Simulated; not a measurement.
# Se7As2Mg2, a composed functional: a self-consistent calculation at fixed positions

Program: an electronic-structure code (development build), plane waves with its own PAW datasets. The cell is a known structure type with other elements put in, at an estimated volume. It was generated, and needn't be a real material.

## Input

Lengths are in Å, energies in eV and positions fractional. Keys for the starting density, mixing and convergence are left out.

```yaml
crystal:
  lattice:
    - [4.154104, 5.3674, 0.0]
    - [4.154104, -5.3674, 0.0]
    - [1.441204, 0.0, -5.832376]
  atoms:
    - { symbol: Se, position: [0.395, 0.065, 0.292] }
    - { symbol: Se, position: [0.935, 0.605, 0.708] }
    - { symbol: Se, position: [0.605, 0.935, 0.708] }
    - { symbol: Se, position: [0.065, 0.395, 0.292] }
    - { symbol: As, position: [0.23, 0.23, 0.108] }
    - { symbol: As, position: [0.77, 0.77, 0.892] }
    - { symbol: Se, position: [0.406, 0.406, 0.761] }
    - { symbol: Se, position: [0.594, 0.594, 0.239] }
    - { symbol: Se, position: [0.0, 0.0, 0.0] }
    - { symbol: Mg, position: [0.303, 0.697, 0.5] }
    - { symbol: Mg, position: [0.697, 0.303, 0.5] }
kpoints:
  mp_grid: { grid: [3, 3, 3], shift: [0.5, 0.5, 0.0] }
magnetization:
  spin_polarized: false
scf:
  occupations: { method: fermi_dirac, width: 0.022 }
  lower_state_search: "off"
hamiltonian:
  pseudopotentials: { kind: paw }
  xc: { exchange: r2scan, correlation: pbe }
basis:
  ecutwfc: 500
```

## Result

- Free energy: -51924.3805 eV per cell, -4720.3982 eV per atom (its zero depends on the PAW datasets)
- Energy extrapolated to zero smearing: -51924.3805 eV per cell
- Valence electrons: 162
- k-points at the start of the run: 10
- Spin: not polarised

Electrons near each atom are the smooth valence density's integral over a sphere (radii in Å: Se 1.40, As 1.40, Mg 1.40). The spheres may overlap, only waves up to 11 Å⁻¹ are summed, and the values aren't ionic charges.

| Atom | Electrons |
|---|---|
| Se 1 | 15.41 |
| Se 2 | 15.41 |
| Se 3 | 15.41 |
| Se 4 | 15.41 |
| As 5 | 15.06 |
| As 6 | 15.06 |
| Se 7 | 15.27 |
| Se 8 | 15.27 |
| Se 9 | 15.56 |
| Mg 10 | 9.00 |
| Mg 11 | 9.00 |

Long-wave Fourier components of the smooth valence density, as its integral over the cell times exp(-iG·r), in electrons:

| h k l | d, Å | Re | Im |
|---|---|---|---|
| 0 1 0 | 6.448 | -8.34 | 0.00 |
| 1 0 0 | 6.448 | -8.34 | 0.00 |
| 0 0 1 | 5.832 | 4.30 | 0.00 |
| 1 -1 0 | 5.367 | 27.1 | 0.00 |
| 0 1 1 | 4.809 | -7.76 | 0.00 |
| 1 0 1 | 4.809 | -7.76 | 0.00 |
| 1 1 0 | 4.033 | -33.5 | 0.00 |
| 0 1 -1 | 3.964 | 42.4 | 0.00 |
| 1 0 -1 | 3.964 | 42.4 | 0.00 |
| 1 -1 1 | 3.950 | 50.6 | 0.00 |
| 1 -1 -1 | 3.950 | 50.6 | 0.00 |
| 1 1 1 | 3.767 | -44.8 | 0.00 |
| 1 -2 0 | 3.271 | 1.49 | 0.00 |
| 2 -1 0 | 3.271 | 1.49 | 0.00 |

This state isn't known to be the ground state.
